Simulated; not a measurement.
# Ca4OSb2, r2SCAN: a self-consistent calculation at fixed positions

Program: an electronic-structure code (development build), plane waves with its own PAW datasets. The cell is strained, with displaced atoms. It was generated, and needn't be a real material.

## Input

Lengths are in Å, energies in eV and positions fractional. Keys for the starting density, mixing and convergence are left out.

```yaml
crystal:
  lattice:
    - [0.022122, 4.32877, -0.022847]
    - [4.721319, 0.022122, -0.056184]
    - [2.469878, 2.215361, -8.140515]
  atoms:
    - { symbol: Ca, position: [0.513227, 0.986482, 0.978114] }
    - { symbol: Ca, position: [0.949136, 0.494595, 0.016068] }
    - { symbol: Ca, position: [0.383636, 0.338717, 0.335682] }
    - { symbol: Ca, position: [0.683688, 0.635131, 0.675333] }
    - { symbol: O, position: [0.522845, 0.501799, 0.01346] }
    - { symbol: Sb, position: [0.207955, 0.132216, 0.70013] }
    - { symbol: Sb, position: [0.900577, 0.896458, 0.252252] }
kpoints:
  mp_grid: { grid: [4, 4, 3], shift: [0.0, 0.5, 0.5] }
magnetization:
  spin_polarized: false
scf:
  occupations: { method: fermi_dirac }
  lower_state_search: "off"
hamiltonian:
  pseudopotentials: { kind: paw }
  xc: r2scan
basis:
  ecutwfc: 500
```

## Result

- Free energy: -20861.9792 eV per cell, -2980.2827 eV per atom (its zero depends on the PAW datasets)
- Energy extrapolated to zero smearing: -20861.9790 eV per cell
- Valence electrons: 76
- k-points at the start of the run: 24
- Spin: not polarised

Electrons near each atom are the smooth valence density's integral over a sphere (radii in Å: Ca 1.40, O 0.95, Sb 1.40). The spheres may overlap, only waves up to 11 Å⁻¹ are summed, and the values aren't ionic charges.

| Atom | Electrons |
|---|---|
| Ca 1 | 8.66 |
| Ca 2 | 9.13 |
| Ca 3 | 8.43 |
| Ca 4 | 8.40 |
| O 5 | 5.80 |
| Sb 6 | 13.36 |
| Sb 7 | 13.36 |

Long-wave Fourier components of the smooth valence density, as the integral over the cell of the density times exp(-iG·r), in electrons:

| h k l | d, Å | Re | Im |
|---|---|---|---|
| 0 0 1 | 8.099 | 10.6 | -0.60 |
| 0 1 1 | 4.561 | 1.20 | 3.15 |
| 0 1 0 | 4.503 | 3.15 | -1.84 |
| 1 0 1 | 4.192 | 4.91 | 0.72 |
| 1 0 0 | 4.171 | -1.51 | 0.98 |
| 0 0 2 | 4.050 | -8.76 | -6.13 |
| 0 1 2 | 3.597 | -11.2 | 0.52 |
| 0 1 -1 | 3.512 | -8.11 | 3.70 |
| 1 0 2 | 3.394 | -8.64 | -1.68 |
| 1 0 -1 | 3.361 | -8.97 | 10.4 |
| 1 1 1 | 3.206 | 22.5 | -10.6 |
| 1 -1 0 | 3.175 | 22.1 | -9.20 |
| 1 1 2 | 3.005 | -17.1 | -2.02 |
| 1 -1 -1 | 2.965 | -17.4 | 3.35 |

This state isn't known to be the ground state.
